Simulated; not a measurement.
# Ca2In4Ge4, r2SCAN: a self-consistent calculation at fixed positions

Program: an electronic-structure code (development build), plane waves with its own PAW datasets. The cell is a known structure type with other elements put in, at an estimated volume. It was generated, and needn't be a real material.

## Input

Lengths are in Å, energies in eV and positions fractional. Keys for the starting density, mixing and convergence are left out.

```yaml
crystal:
  lattice:
    - [2.007308, 3.476755, 0.0]
    - [-2.007308, 3.476755, 0.0]
    - [0.0, 0.0, 17.376037]
  atoms:
    - { symbol: Ca, position: [0.0, 0.0, 0.5] }
    - { symbol: Ca, position: [0.0, 0.0, 0.0] }
    - { symbol: In, position: [0.6667, 0.6666, 0.32934] }
    - { symbol: In, position: [0.3334, 0.3333, 0.82934] }
    - { symbol: In, position: [0.6667, 0.6666, 0.17066] }
    - { symbol: In, position: [0.3333, 0.3333, 0.67066] }
    - { symbol: Ge, position: [0.3333, 0.3334, 0.39679] }
    - { symbol: Ge, position: [0.6666, 0.6667, 0.89679] }
    - { symbol: Ge, position: [0.3333, 0.3334, 0.10321] }
    - { symbol: Ge, position: [0.6667, 0.6667, 0.60321] }
kpoints:
  mp_grid: { grid: [5, 5, 1], shift: [0.0, 0.0, 0.0] }
magnetization:
  spin_polarized: false
scf:
  occupations: { method: fermi_dirac }
  lower_state_search: "off"
hamiltonian:
  pseudopotentials: { kind: paw }
  xc: r2scan
basis:
  ecutwfc: 500
```

## Result

- Free energy: -43303.4742 eV per cell, -4330.3474 eV per atom (its zero depends on the PAW datasets)
- Energy extrapolated to zero smearing: -43303.3524 eV per cell
- Valence electrons: 128
- k-points at the start of the run: 9
- Spin: not polarised

Electrons near each atom are the smooth valence density's integral over a sphere (radii in Å: Ca 1.40, In 1.40, Ge 1.40). The spheres may overlap, only waves up to 11 Å⁻¹ are summed, and the values aren't ionic charges.

| Atom | Electrons |
|---|---|
| Ca 1 | 8.50 |
| Ca 2 | 8.50 |
| In 3 | 11.60 |
| In 4 | 11.60 |
| In 5 | 11.60 |
| In 6 | 11.60 |
| Ge 7 | 13.15 |
| Ge 8 | 13.15 |
| Ge 9 | 13.15 |
| Ge 10 | 13.15 |

Long-wave Fourier components of the smooth valence density, as its integral over the cell times exp(-iG·r), in electrons:

| h k l | d, Å | Re | Im |
|---|---|---|---|
| 0 0 2 | 8.688 | 6.47 | 0.00 |
| 0 0 4 | 4.344 | -40.9 | 0.00 |
| 0 1 0 | 3.477 | -25.6 | 0.00 |
| 1 0 0 | 3.477 | -25.6 | 0.00 |
| 1 1 0 | 3.477 | -25.6 | 0.00 |
| 0 1 1 | 3.409 | 3.65 | 0.01 |
| 0 1 -1 | 3.409 | -3.65 | -0.01 |
| 1 0 1 | 3.409 | 3.64 | -0.01 |
| 1 0 -1 | 3.409 | -3.65 | 0.01 |
| 1 1 1 | 3.409 | -3.64 | -0.01 |
| 1 1 -1 | 3.409 | 3.65 | 0.01 |
| 0 1 2 | 3.228 | 15.1 | 0.00 |
| 0 1 -2 | 3.228 | 15.1 | 0.00 |
| 1 0 2 | 3.228 | 15.1 | -0.01 |

This state isn't known to be the ground state.
